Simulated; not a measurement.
# Mn2V2, PBEsol: a self-consistent calculation at fixed positions

Program: an electronic-structure code (development build), plane waves with its own PAW datasets. The cell is strained, with displaced atoms. It was generated, and needn't be a real material.

## Input

Lengths are in Å, energies in eV and positions fractional. Keys for the starting density, mixing and convergence are left out.

```yaml
crystal:
  lattice:
    - [5.780096, 0.041715, 0.034828]
    - [0.020857, 2.82764, -0.013626]
    - [0.017414, -0.013626, 2.934464]
  atoms:
    - { symbol: Mn, position: [0.989282, 0.001732, 0.013524] }
    - { symbol: Mn, position: [0.502675, 0.00203, 0.011671] }
    - { symbol: V, position: [0.246228, 0.491932, 0.487349] }
    - { symbol: V, position: [0.742018, 0.491427, 0.49201] }
kpoints:
  mp_grid: { grid: [3, 6, 6], shift: [0.5, 0.0, 0.0] }
magnetization:
  spin_polarized: false
scf:
  occupations: { method: fermi_dirac }
  lower_state_search: "off"
hamiltonian:
  pseudopotentials: { kind: paw }
  xc: pbesol
basis:
  ecutwfc: 420
```

## Result

- Free energy: -13509.2237 eV per cell, -3377.3059 eV per atom (its zero depends on the PAW datasets)
- Energy extrapolated to zero smearing: -13509.1928 eV per cell
- Valence electrons: 56
- k-points at the start of the run: 56
- Spin: not polarised

Electrons near each atom are the smooth valence density's integral over a sphere (radii in Å: Mn 1.40, V 1.40). The spheres may overlap, only waves up to 11 Å⁻¹ are summed, and the values aren't ionic charges.

| Atom | Electrons |
|---|---|
| Mn 1 | 15.07 |
| Mn 2 | 15.11 |
| V 3 | 12.61 |
| V 4 | 12.74 |

Long-wave Fourier components of the smooth valence density, as its integral over the cell times exp(-iG·r), in electrons:

| h k l | d, Å | Re | Im |
|---|---|---|---|
| 1 0 0 | 5.779 | -0.33 | 1.13 |
| 0 0 1 | 2.934 | 4.15 | -2.72 |
| 2 0 0 | 2.890 | 4.10 | -0.17 |
| 0 1 0 | 2.827 | 4.15 | -1.08 |
| 1 0 1 | 2.629 | 0.02 | 0.68 |
| 1 0 -1 | 2.604 | 0.32 | 0.88 |
| 1 1 0 | 2.554 | 0.20 | 0.81 |
| 1 -1 0 | 2.525 | 0.14 | 0.75 |
| 2 0 1 | 2.071 | 26.9 | 1.18 |
| 2 0 -1 | 2.047 | 26.5 | 2.06 |
| 0 1 -1 | 2.046 | 26.7 | 0.88 |
| 2 1 0 | 2.036 | 26.4 | 2.03 |
| 0 1 1 | 2.026 | 26.3 | -0.04 |
| 2 -1 0 | 2.006 | 26.1 | 1.17 |

This state isn't known to be the ground state.
